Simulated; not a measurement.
# B3CaBa4N6, r2SCAN: a self-consistent calculation at fixed positions

Program: an electronic-structure code (development build), plane waves with its own PAW datasets. The cell is a slab in vacuum. It was generated, and needn't be a real material.

## Input

Lengths are in Å, energies in eV and positions fractional. Keys for the starting density, mixing and convergence are left out.

```yaml
crystal:
  lattice:
    - [6.775008, 0.0, 0.0]
    - [-2.059902, -6.419254, 0.0]
    - [0.0, 0.0, 18.73141895]
  atoms:
    - { symbol: B, position: [0.1141, 0.095768, 0.59781236] }
    - { symbol: B, position: [0.322393, 0.821205, 0.4542779] }
    - { symbol: B, position: [0.800554, 0.30916, 0.44628836] }
    - { symbol: Ca, position: [0.574633, 0.572372, 0.5976558] }
    - { symbol: Ba, position: [0.337765, 0.327494, 0.44925216] }
    - { symbol: Ba, position: [0.825959, 0.852006, 0.45441614] }
    - { symbol: Ba, position: [0.084517, 0.569229, 0.60659719] }
    - { symbol: Ba, position: [0.593294, 0.102474, 0.60063626] }
    - { symbol: "N", position: [0.914718, 0.952876, 0.601016] }
    - { symbol: "N", position: [0.234958, 0.923608, 0.39340281] }
    - { symbol: "N", position: [0.281411, 0.281601, 0.59584953] }
    - { symbol: "N", position: [0.420821, 0.750788, 0.50896554] }
    - { symbol: "N", position: [0.930352, 0.24383, 0.40418295] }
    - { symbol: "N", position: [0.755655, 0.423831, 0.49388335] }
kpoints:
  mp_grid: { grid: [3, 3, 1], shift: [0.5, 0.0, 0.0] }
magnetization:
  spin_polarized: false
scf:
  occupations: { method: fermi_dirac }
hamiltonian:
  pseudopotentials: { kind: paw }
  xc: r2scan
basis:
  ecutwfc: 500
efield:
  axis: 3
  dipole_correction: true
```

## Result

- Free energy: -28466.8107 eV per cell, -2033.3436 eV per atom (its zero depends on the PAW datasets)
- Energy extrapolated to zero smearing: -28466.7511 eV per cell
- Valence electrons: 89
- k-points at the start of the run: 5
- Spin: not polarised

Electrons near each atom are the smooth valence density's integral over a sphere (radii in Å: B 1.15, Ca 1.40, Ba 1.40, N 1.02). The spheres may overlap, only waves up to 11 Å⁻¹ are summed, and the values aren't ionic charges.

| Atom | Electrons |
|---|---|
| B 1 | 3.94 |
| B 2 | 3.66 |
| B 3 | 4.62 |
| Ca 4 | 8.52 |
| Ba 5 | 7.38 |
| Ba 6 | 7.39 |
| Ba 7 | 7.37 |
| Ba 8 | 7.41 |
| N 9 | 4.96 |
| N 10 | 4.68 |
| N 11 | 5.06 |
| N 12 | 5.05 |
| N 13 | 4.97 |
| N 14 | 5.16 |

Long-wave Fourier components of the smooth valence density, as its integral over the cell times exp(-iG·r), in electrons:

| h k l | d, Å | Re | Im |
|---|---|---|---|
| 0 0 1 | 18.731 | -75.7 | 11.2 |
| 0 0 2 | 9.366 | 43.2 | -14.8 |
| 1 0 0 | 6.451 | -2.13 | 0.46 |
| 0 1 0 | 6.419 | -1.19 | -3.12 |
| 0 0 3 | 6.244 | -7.33 | 9.05 |
| 1 0 1 | 6.099 | 1.01 | -4.99 |
| 1 0 -1 | 6.099 | 4.43 | 2.81 |
| 0 1 1 | 6.073 | 0.52 | -2.25 |
| 0 1 -1 | 6.073 | 2.67 | 6.76 |
| 1 -1 0 | 5.460 | 6.71 | 1.59 |
| 1 0 2 | 5.313 | -1.87 | 8.97 |
| 1 0 -2 | 5.313 | -6.46 | -3.69 |
| 0 1 2 | 5.295 | -0.87 | 6.74 |
| 0 1 -2 | 5.295 | -4.57 | -6.60 |

This state isn't known to be the ground state.
